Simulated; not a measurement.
# S3Be3O12, PBE: a self-consistent calculation at fixed positions

Program: an electronic-structure code (development build), plane waves with its own PAW datasets. The cell is a slab in vacuum. It was generated, and needn't be a real material.

## Input

Lengths are in Å, energies in eV and positions fractional. Keys for the starting density, mixing and convergence are left out.

```yaml
crystal:
  lattice:
    - [4.6272, 0.0, 0.0]
    - [1.999139, 4.045327, 0.0]
    - [0.0, 0.0, 20.162336]
  atoms:
    - { symbol: S, position: [0.811219, 0.830826, 0.111054] }
    - { symbol: S, position: [0.358341, 0.625149, 0.280104] }
    - { symbol: S, position: [0.991321, 0.37149, 0.461719] }
    - { symbol: Be, position: [0.457164, 0.55026, 0.151592] }
    - { symbol: Be, position: [0.022241, 0.29571, 0.331418] }
    - { symbol: Be, position: [0.640801, 0.020673, 0.512881] }
    - { symbol: O, position: [0.518393, 0.213206, 0.100551] }
    - { symbol: O, position: [0.116274, 0.978633, 0.285588] }
    - { symbol: O, position: [0.703937, 0.727573, 0.470796] }
    - { symbol: O, position: [0.101175, 0.841484, 0.110796] }
    - { symbol: O, position: [0.695375, 0.630979, 0.298466] }
    - { symbol: O, position: [0.273753, 0.33488, 0.496685] }
    - { symbol: O, position: [0.676943, 0.663962, 0.143474] }
    - { symbol: O, position: [0.275529, 0.434874, 0.334144] }
    - { symbol: O, position: [0.888541, 0.175607, 0.515424] }
    - { symbol: O, position: [0.863649, 0.691729, 0.0295] }
    - { symbol: O, position: [0.45708, 0.450217, 0.220604] }
    - { symbol: O, position: [0.024692, 0.231123, 0.404097] }
kpoints:
  mp_grid: { grid: [4, 5, 1], shift: [0.5, 0.5, 0.0] }
magnetization:
  spin_polarized: false
scf:
  occupations: { method: fermi_dirac }
  lower_state_search: "off"
hamiltonian:
  pseudopotentials: { kind: paw }
  xc: pbe
basis:
  ecutwfc: 420
```

## Result

- Free energy: -9783.7726 eV per cell, -543.5429 eV per atom (its zero depends on the PAW datasets)
- Energy extrapolated to zero smearing: -9783.7022 eV per cell
- Valence electrons: 96
- k-points at the start of the run: 10
- Spin: not polarised

Electrons near each atom are the smooth valence density's integral over a sphere (radii in Å: S 1.32, Be 1.31, O 0.95). The spheres may overlap, only waves up to 11 Å⁻¹ are summed, and the values aren't ionic charges.

| Atom | Electrons |
|---|---|
| S 1 | 9.91 |
| S 2 | 9.64 |
| S 3 | 10.49 |
| Be 4 | 5.80 |
| Be 5 | 5.05 |
| Be 6 | 4.04 |
| O 7 | 5.72 |
| O 8 | 5.98 |
| O 9 | 5.92 |
| O 10 | 6.08 |
| O 11 | 5.82 |
| O 12 | 6.05 |
| O 13 | 6.33 |
| O 14 | 5.96 |
| O 15 | 5.90 |
| O 16 | 5.51 |
| O 17 | 6.16 |
| O 18 | 6.32 |

Long-wave Fourier components of the smooth valence density, as its integral over the cell times exp(-iG·r), in electrons:

| h k l | d, Å | Re | Im |
|---|---|---|---|
| 0 0 1 | 20.162 | -12.5 | -53.5 |
| 0 0 2 | 10.081 | 8.89 | -4.77 |
| 0 0 3 | 6.721 | -13.3 | -13.6 |
| 0 0 4 | 5.041 | 7.88 | -12.5 |
| 1 0 0 | 4.148 | 5.22 | 4.52 |
| 1 0 1 | 4.063 | -10.5 | 9.36 |
| 1 0 -1 | 4.063 | -5.68 | 2.76 |
| 0 1 0 | 4.045 | -12.2 | 2.41 |
| 0 0 5 | 4.032 | -32.1 | -3.24 |
| 0 1 1 | 3.966 | 10.8 | 28.6 |
| 0 1 -1 | 3.966 | -2.19 | 8.98 |
| 1 1 0 | 3.880 | -3.43 | -1.12 |
| 1 0 2 | 3.836 | 22.9 | 18.7 |
| 1 0 -2 | 3.836 | 4.03 | 3.25 |

This state isn't known to be the ground state.
